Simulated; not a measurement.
# Lu2As2Al, a composed functional: a self-consistent calculation at fixed positions

Program: an electronic-structure code (development build), plane waves with its own PAW datasets. The cell is a known structure type with other elements put in, then strained and with its atoms displaced. It was generated, and needn't be a real material.

## Input

Lengths are in Å, energies in eV and positions fractional. Keys for the starting density, mixing and convergence are left out.

```yaml
crystal:
  lattice:
    - [0.027242, -0.054222, 4.218896]
    - [4.465301, -2.95695, 2.176466]
    - [4.500029, 3.049064, -2.119162]
  atoms:
    - { symbol: Lu, position: [0.509444, 0.713129, 0.718743] }
    - { symbol: Lu, position: [0.536726, 0.272866, 0.313152] }
    - { symbol: As, position: [0.785222, 0.721026, 0.287651] }
    - { symbol: As, position: [0.216718, 0.294225, 0.706704] }
    - { symbol: Al, position: [0.988372, 0.003378, 0.000538] }
kpoints:
  mp_grid: { grid: [5, 4, 4], shift: [0.0, 0.5, 0.5] }
magnetization:
  spin_polarized: false
scf:
  occupations: { method: fermi_dirac }
  lower_state_search: "off"
hamiltonian:
  pseudopotentials: { kind: paw }
  xc: { exchange: { b88: 0.13, slater: 0.87 }, correlation: lda }
basis:
  ecutwfc: 420
```

## Result

- Free energy: -39181.1874 eV per cell, -7836.2375 eV per atom (its zero depends on the PAW datasets)
- Energy extrapolated to zero smearing: -39181.1516 eV per cell
- Valence electrons: 83
- k-points at the start of the run: 40
- Spin: not polarised

Electrons near each atom are the smooth valence density's integral over a sphere (radii in Å: Lu 1.40, As 1.40, Al 1.40). The spheres may overlap, only waves up to 11 Å⁻¹ are summed, and the values aren't ionic charges.

| Atom | Electrons |
|---|---|
| Lu 1 | 22.81 |
| Lu 2 | 22.81 |
| As 3 | 14.19 |
| As 4 | 14.19 |
| Al 5 | 1.98 |

Long-wave Fourier components of the smooth valence density, as its integral over the cell times exp(-iG·r), in electrons:

| h k l | d, Å | Re | Im |
|---|---|---|---|
| 0 0 1 | 5.005 | -17.1 | 1.13 |
| 0 1 0 | 4.910 | -12.0 | -0.11 |
| 0 1 1 | 4.482 | -10.3 | 1.27 |
| 1 1 0 | 3.836 | -11.6 | 0.25 |
| 1 0 -1 | 3.797 | -13.9 | 0.27 |
| 1 1 -1 | 3.484 | -30.3 | -0.35 |
| 1 0 0 | 3.399 | -30.6 | 5.33 |
| 0 1 -1 | 2.975 | 16.4 | 6.05 |
| 1 0 -2 | 2.752 | 34.1 | 1.38 |
| 1 2 0 | 2.749 | 33.8 | -2.11 |
| 1 1 1 | 2.738 | 31.4 | -5.60 |
| 0 1 2 | 2.693 | 17.3 | -3.45 |
| 1 -1 -1 | 2.679 | 33.0 | -2.50 |
| 0 2 1 | 2.648 | 16.1 | 0.05 |

This state isn't known to be the ground state.
